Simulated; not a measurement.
# Ba2Ti4O8, PBE: a self-consistent calculation at fixed positions

Program: an electronic-structure code (development build), plane waves with its own PAW datasets. The cell is a known structure type with other elements put in, at an estimated volume. It was generated, and needn't be a real material.

## Input

Lengths are in Å, energies in eV and positions fractional. Keys for the starting density, mixing and convergence are left out.

```yaml
crystal:
  lattice:
    - [5.31641104, 0.0, 0.0]
    - [-2.65820603, 4.60415103, 0.0]
    - [0.0, 0.0, 8.93226381]
  atoms:
    - { symbol: Ba, position: [0.0, 0.0, 0.25] }
    - { symbol: Ba, position: [0.0, 0.0, 0.75] }
    - { symbol: Ti, position: [0.33333, 0.66667, 0.046], spin: 0.17 }
    - { symbol: Ti, position: [0.66667, 0.33333, 0.546], spin: -0.17 }
    - { symbol: Ti, position: [0.33333, 0.66667, 0.454], spin: 0.17 }
    - { symbol: Ti, position: [0.66667, 0.33333, 0.954], spin: -0.17 }
    - { symbol: O, position: [0.33333, 0.66667, 0.25] }
    - { symbol: O, position: [0.66667, 0.33333, 0.75] }
    - { symbol: O, position: [0.647, 0.0, 0.0] }
    - { symbol: O, position: [0.647, 0.647, 0.5] }
    - { symbol: O, position: [0.0, 0.647, 0.0] }
    - { symbol: O, position: [0.353, 0.0, 0.5] }
    - { symbol: O, position: [0.353, 0.353, 0.0] }
    - { symbol: O, position: [0.0, 0.353, 0.5] }
kpoints:
  mp_grid: { grid: [4, 4, 2], shift: [0.0, 0.0, 0.5] }
magnetization:
  spin_polarized: true
scf:
  occupations: { method: fermi_dirac }
hamiltonian:
  pseudopotentials: { kind: paw }
  xc: pbe
basis:
  ecutwfc: 420
```

## Result

- Free energy: -26453.8933 eV per cell, -1889.5638 eV per atom (its zero depends on the PAW datasets)
- Valence electrons: 116
- Spin: collinear
- Total spin moment of the cell: about 0.0 μB

Electrons near each atom are the smooth valence density's integral over a sphere (radii in Å: Ba 1.40, Ti 1.40, O 0.95). The spheres may overlap, only waves up to 11 Å⁻¹ are summed, and the values aren't ionic charges. The spin moments are the program's own, from other spheres that don't overlap.

| Atom | Electrons | Spin moment, μB |
|---|---|---|
| Ba 1 | 7.36 | -0.02 |
| Ba 2 | 7.36 | 0.02 |
| Ti 3 | 13.02 | 0.00 |
| Ti 4 | 13.02 | 0.00 |
| Ti 5 | 13.02 | 0.00 |
| Ti 6 | 13.02 | 0.00 |
| O 7 | 5.78 | 0.00 |
| O 8 | 5.78 | 0.00 |
| O 9 | 5.85 | 0.00 |
| O 10 | 5.85 | 0.00 |
| O 11 | 5.85 | 0.00 |
| O 12 | 5.85 | 0.00 |
| O 13 | 5.85 | 0.00 |
| O 14 | 5.85 | 0.00 |

Long-wave Fourier components of the smooth valence density, as its integral over the cell times exp(-iG·r), in electrons:

| h k l | d, Å | Re | Im |
|---|---|---|---|
| 0 1 0 | 4.604 | -14.4 | 0.00 |
| 1 0 0 | 4.604 | -14.4 | 0.00 |
| 1 -1 0 | 4.604 | -14.4 | 0.00 |
| 0 0 2 | 4.466 | 40.4 | 0.00 |
| 0 1 1 | 4.093 | 17.7 | 0.00 |
| 0 1 -1 | 4.093 | -17.7 | 0.00 |
| 1 -1 1 | 4.093 | 17.7 | 0.00 |
| 1 -1 -1 | 4.093 | -17.7 | 0.00 |
| 1 0 1 | 4.093 | -17.7 | 0.00 |
| 1 0 -1 | 4.093 | 17.7 | 0.00 |
| 0 1 2 | 3.206 | -17.6 | 0.00 |
| 0 1 -2 | 3.206 | -17.6 | 0.00 |
| 1 0 2 | 3.206 | -17.6 | 0.00 |
| 1 0 -2 | 3.206 | -17.6 | 0.00 |

This state isn't known to be the ground state.
